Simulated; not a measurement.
# TlS2Cr, r2SCAN: a self-consistent calculation at fixed positions

Program: an electronic-structure code (development build), plane waves with its own PAW datasets. The cell is a slab in vacuum. It was generated, and needn't be a real material.

## Input

Lengths are in Å, energies in eV and positions fractional. Keys for the starting density, mixing and convergence are left out.

```yaml
crystal:
  lattice:
    - [7.649173, 0.0, 0.0]
    - [-2.505065, 8.568573, 0.0]
    - [0.0, 0.0, 17.7296823]
  atoms:
    - { symbol: Tl, position: [0.507117, 0.392492, 0.50789861] }
    - { symbol: S, position: [0.179848, 0.537528, 0.49274076] }
    - { symbol: Cr, position: [0.008434, 0.288071, 0.52057799] }
    - { symbol: S, position: [0.840377, 0.675028, 0.47942201] }
kpoints:
  mp_grid: { grid: [3, 2, 1], shift: [0.5, 0.0, 0.0] }
magnetization:
  spin_polarized: true
scf:
  occupations: { method: gaussian, width: 0.206 }
hamiltonian:
  pseudopotentials: { kind: paw }
  xc: r2scan
efield:
  axis: 3
  dipole_correction: true
  amplitude: 0.045
basis:
  ecutwfc: 500
```

## Result

- Free energy: -16648.4519 eV per cell, -4162.1130 eV per atom (its zero depends on the PAW datasets)
- Energy extrapolated to zero smearing: -16648.4321 eV per cell
- Valence electrons: 39
- k-points at the start of the run: 4
- Spin: collinear
- Total spin moment of the cell: about 3.0 μB

Electrons near each atom are the smooth valence density's integral over a sphere (radii in Å: Tl 1.40, S 1.32, Cr 1.40). The spheres may overlap, only waves up to 11 Å⁻¹ are summed, and the values aren't ionic charges. The spin moments are the program's own, from other spheres that don't overlap.

| Atom | Electrons | Spin moment, μB |
|---|---|---|
| Tl 1 | 11.11 | 0.00 |
| S 2 | 5.10 | -0.42 |
| Cr 3 | 12.85 | 3.69 |
| S 4 | 4.86 | -1.07 |

Long-wave Fourier components of the smooth valence density, as its integral over the cell times exp(-iG·r), in electrons:

| h k l | d, Å | Re | Im |
|---|---|---|---|
| 0 0 1 | 17.730 | -38.1 | 1.29 |
| 0 0 2 | 8.865 | 35.4 | -2.53 |
| 0 1 0 | 8.569 | -20.3 | -13.5 |
| 0 1 1 | 7.715 | 22.4 | 13.1 |
| 0 1 -1 | 7.715 | 17.2 | 13.6 |
| 1 0 0 | 7.342 | 6.65 | -0.69 |
| 1 0 1 | 6.783 | -6.00 | 1.27 |
| 1 0 -1 | 6.783 | -6.87 | 0.12 |
| 1 -1 0 | 6.558 | 5.23 | 4.62 |
| 0 1 2 | 6.161 | -23.4 | -12.2 |
| 0 1 -2 | 6.161 | -13.5 | -13.4 |
| 1 -1 1 | 6.151 | -6.69 | -4.63 |
| 1 -1 -1 | 6.151 | -3.58 | -4.45 |
| 0 0 3 | 5.910 | -31.4 | 3.67 |

This state isn't known to be the ground state.
